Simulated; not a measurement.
# Mn4Ge2F8, r2SCAN: a self-consistent calculation at fixed positions

Program: an electronic-structure code (development build), plane waves with its own PAW datasets. The cell is a known structure type with other elements put in, then strained and with its atoms displaced. It was generated, and needn't be a real material.

## Input

Lengths are in Å, energies in eV and positions fractional. Keys for the starting density, mixing and convergence are left out.

```yaml
crystal:
  lattice:
    - [5.410742, 0.034176, -0.027116]
    - [0.060233, 9.659558, 0.198366]
    - [-0.015222, 0.063185, 3.116156]
  atoms:
    - { symbol: Mn, position: [0.05357, 0.322142, 0.479902] }
    - { symbol: Mn, position: [0.93624, 0.686827, 0.49008] }
    - { symbol: Mn, position: [0.5461, 0.176806, 0.480449] }
    - { symbol: Mn, position: [0.432711, 0.820435, 0.488484] }
    - { symbol: Ge, position: [0.995477, 0.004782, 0.008404] }
    - { symbol: Ge, position: [0.507347, 0.488583, 0.01468] }
    - { symbol: F, position: [0.22203, 0.039962, 0.502544] }
    - { symbol: F, position: [0.764518, 0.958295, 0.514883] }
    - { symbol: F, position: [0.739401, 0.457508, 0.497578] }
    - { symbol: F, position: [0.265513, 0.535834, 0.498731] }
    - { symbol: F, position: [0.378867, 0.316141, 0.023511] }
    - { symbol: F, position: [0.63634, 0.683961, 0.994453] }
    - { symbol: F, position: [0.879656, 0.188713, 0.012037] }
    - { symbol: F, position: [0.140593, 0.817137, 0.020911] }
kpoints:
  mp_grid: { grid: [4, 2, 6], shift: [0.5, 0.5, 0.0] }
magnetization:
  spin_polarized: false
scf:
  occupations: { method: fermi_dirac }
  lower_state_search: "off"
hamiltonian:
  pseudopotentials: { kind: paw }
  xc: r2scan
basis:
  ecutwfc: 500
```

## Result

- Free energy: -30679.2648 eV per cell, -2191.3761 eV per atom (its zero depends on the PAW datasets)
- Energy extrapolated to zero smearing: -30679.1216 eV per cell
- Valence electrons: 144
- k-points at the start of the run: 24
- Spin: not polarised

Electrons near each atom are the smooth valence density's integral over a sphere (radii in Å: Mn 1.40, Ge 1.40, F 0.96). The spheres may overlap, only waves up to 11 Å⁻¹ are summed, and the values aren't ionic charges.

| Atom | Electrons |
|---|---|
| Mn 1 | 14.13 |
| Mn 2 | 14.05 |
| Mn 3 | 14.13 |
| Mn 4 | 14.09 |
| Ge 5 | 13.59 |
| Ge 6 | 13.64 |
| F 7 | 6.79 |
| F 8 | 6.78 |
| F 9 | 6.80 |
| F 10 | 6.77 |
| F 11 | 6.81 |
| F 12 | 6.76 |
| F 13 | 6.78 |
| F 14 | 6.78 |

Long-wave Fourier components of the smooth valence density, as its integral over the cell times exp(-iG·r), in electrons:

| h k l | d, Å | Re | Im |
|---|---|---|---|
| 0 1 0 | 9.653 | 0.53 | -1.20 |
| 1 0 0 | 5.410 | 0.47 | 0.01 |
| 0 2 0 | 4.827 | -4.39 | 2.51 |
| 1 1 0 | 4.746 | 12.1 | -0.78 |
| 1 -1 0 | 4.694 | 12.8 | -1.89 |
| 1 2 0 | 3.625 | 13.1 | -0.43 |
| 1 -2 0 | 3.579 | -13.6 | 1.68 |
| 0 3 0 | 3.218 | -0.41 | -5.02 |
| 0 0 1 | 3.114 | -23.0 | -6.82 |
| 0 1 1 | 3.000 | -2.34 | -0.48 |
| 0 1 -1 | 2.929 | 1.35 | -2.00 |
| 1 3 0 | 2.781 | 42.7 | 2.80 |
| 1 -3 0 | 2.750 | 41.8 | 2.55 |
| 1 0 -1 | 2.711 | 0.75 | 1.07 |

This state isn't known to be the ground state.
